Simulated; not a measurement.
# Mo2As4, PBE: a self-consistent calculation at fixed positions

Program: an electronic-structure code (development build), plane waves with its own PAW datasets. The cell matches entry 1528382 of the Crystallography Open Database, at 0.972 times its volume per atom.

## Input

Lengths are in Å, energies in eV and positions fractional. Keys for the starting density, mixing and convergence are left out.

```yaml
crystal:
  lattice:
    - [0.0, 3.268451, 0.0]
    - [4.490158, -1.634225, 0.0]
    - [-0.743394, 1.634225, -6.663014]
  atoms:
    - { symbol: Mo, position: [0.8452, 0.3922, 0.7018] }
    - { symbol: Mo, position: [0.1548, 0.6078, 0.2982] }
    - { symbol: As, position: [0.1665, 0.2568, 0.9688] }
    - { symbol: As, position: [0.8785, 0.7432, 0.0312] }
    - { symbol: As, position: [0.5933, 0.8021, 0.6067] }
    - { symbol: As, position: [0.3979, 0.1979, 0.3933] }
kpoints:
  mp_grid: { grid: [6, 4, 3], shift: [0.0, 0.0, 0.0] }
magnetization:
  spin_polarized: false
scf:
  occupations: { method: fermi_dirac }
  lower_state_search: "off"
hamiltonian:
  pseudopotentials: { kind: paw }
  xc: pbe
basis:
  ecutwfc: 420
```

## Result

- Free energy: -29337.9385 eV per cell, -4889.6564 eV per atom (its zero depends on the PAW datasets)
- Energy extrapolated to zero smearing: -29337.9052 eV per cell
- Valence electrons: 88
- k-points at the start of the run: 38
- Spin: not polarised

Electrons near each atom are the smooth valence density's integral over a sphere (radii in Å: Mo 1.40, As 1.40). The spheres may overlap, only waves up to 11 Å⁻¹ are summed, and the values aren't ionic charges.

| Atom | Electrons |
|---|---|
| Mo 1 | 12.93 |
| Mo 2 | 12.93 |
| As 3 | 14.41 |
| As 4 | 14.41 |
| As 5 | 14.30 |
| As 6 | 14.30 |

Long-wave Fourier components of the smooth valence density, as the integral over the cell of the density times exp(-iG·r), in electrons:

| h k l | d, Å | Re | Im |
|---|---|---|---|
| 0 0 1 | 6.663 | -1.94 | 0.00 |
| 0 1 0 | 4.463 | -9.56 | 0.00 |
| 0 1 -1 | 3.914 | -4.79 | 0.00 |
| 0 1 1 | 3.531 | -0.29 | 0.00 |
| 0 0 2 | 3.332 | 10.5 | 0.00 |
| 1 -1 1 | 3.016 | 4.65 | -2.20 |
| 1 0 0 | 3.016 | 4.66 | -2.20 |
| 1 0 1 | 2.966 | 5.95 | -1.97 |
| 1 -1 0 | 2.966 | 5.95 | -1.97 |
| 0 1 -2 | 2.824 | -10.1 | 0.00 |
| 1 -1 2 | 2.571 | 34.0 | -0.64 |
| 1 0 -1 | 2.571 | 34.0 | -0.64 |
| 0 1 2 | 2.538 | 27.4 | 0.00 |
| 1 -1 -1 | 2.481 | 21.6 | -1.97 |

This state isn't known to be the ground state.
